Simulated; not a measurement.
# OPt, PBE: a self-consistent calculation at fixed positions

Program: an electronic-structure code (development build), plane waves with its own PAW datasets. The cell is a known structure type with other elements put in, at an estimated volume. It was generated, and needn't be a real material.

## Input

Lengths are in Å, energies in eV and positions fractional. Keys for the starting density, mixing and convergence are left out.

```yaml
crystal:
  lattice:
    - [0.0, 2.087911, 2.087911]
    - [2.087911, 0.0, 2.087911]
    - [2.087911, 2.087911, 0.0]
  atoms:
    - { symbol: O, position: [0.0, 0.0, 0.0] }
    - { symbol: Pt, position: [0.5, 0.5, 0.5] }
kpoints:
  mp_grid: { grid: [7, 7, 7], shift: [0.0, 0.0, 0.0] }
magnetization:
  spin_polarized: false
scf:
  occupations: { method: fermi_dirac, width: 0.0583 }
  lower_state_search: "off"
hamiltonian:
  pseudopotentials: { kind: paw }
  xc: pbe
basis:
  ecutwfc: 420
```

## Result

- Free energy: -13085.0510 eV per cell, -6542.5255 eV per atom (its zero depends on the PAW datasets)
- Energy extrapolated to zero smearing: -13085.0445 eV per cell
- Valence electrons: 24
- k-points at the start of the run: 20
- Spin: not polarised

Electrons near each atom are the smooth valence density's integral over a sphere (radii in Å: O 0.95, Pt 1.40). The spheres may overlap, only waves up to 11 Å⁻¹ are summed, and the values aren't ionic charges.

| Atom | Electrons |
|---|---|
| O 1 | 5.85 |
| Pt 2 | 17.63 |

Long-wave Fourier components of the smooth valence density, as the integral over the cell of the density times exp(-iG·r), in electrons:

| h k l | d, Å | Re | Im |
|---|---|---|---|
| 0 0 1 | 2.411 | -4.91 | 0.00 |
| 0 1 0 | 2.411 | -4.91 | 0.00 |
| 1 0 0 | 2.411 | -4.91 | 0.00 |
| 1 1 1 | 2.411 | -4.91 | 0.00 |
| 0 1 1 | 2.088 | 10.1 | 0.00 |
| 1 0 1 | 2.088 | 10.1 | 0.00 |
| 1 1 0 | 2.088 | 10.1 | 0.00 |
| 0 1 -1 | 1.476 | 4.99 | 0.00 |
| 1 0 -1 | 1.476 | 4.99 | 0.00 |
| 1 1 2 | 1.476 | 4.99 | 0.00 |
| 1 2 1 | 1.476 | 4.99 | 0.00 |
| 1 -1 0 | 1.476 | 4.99 | 0.00 |
| 2 1 1 | 1.476 | 4.99 | 0.00 |
| 0 1 2 | 1.259 | -0.62 | 0.00 |

This state isn't known to be the ground state.
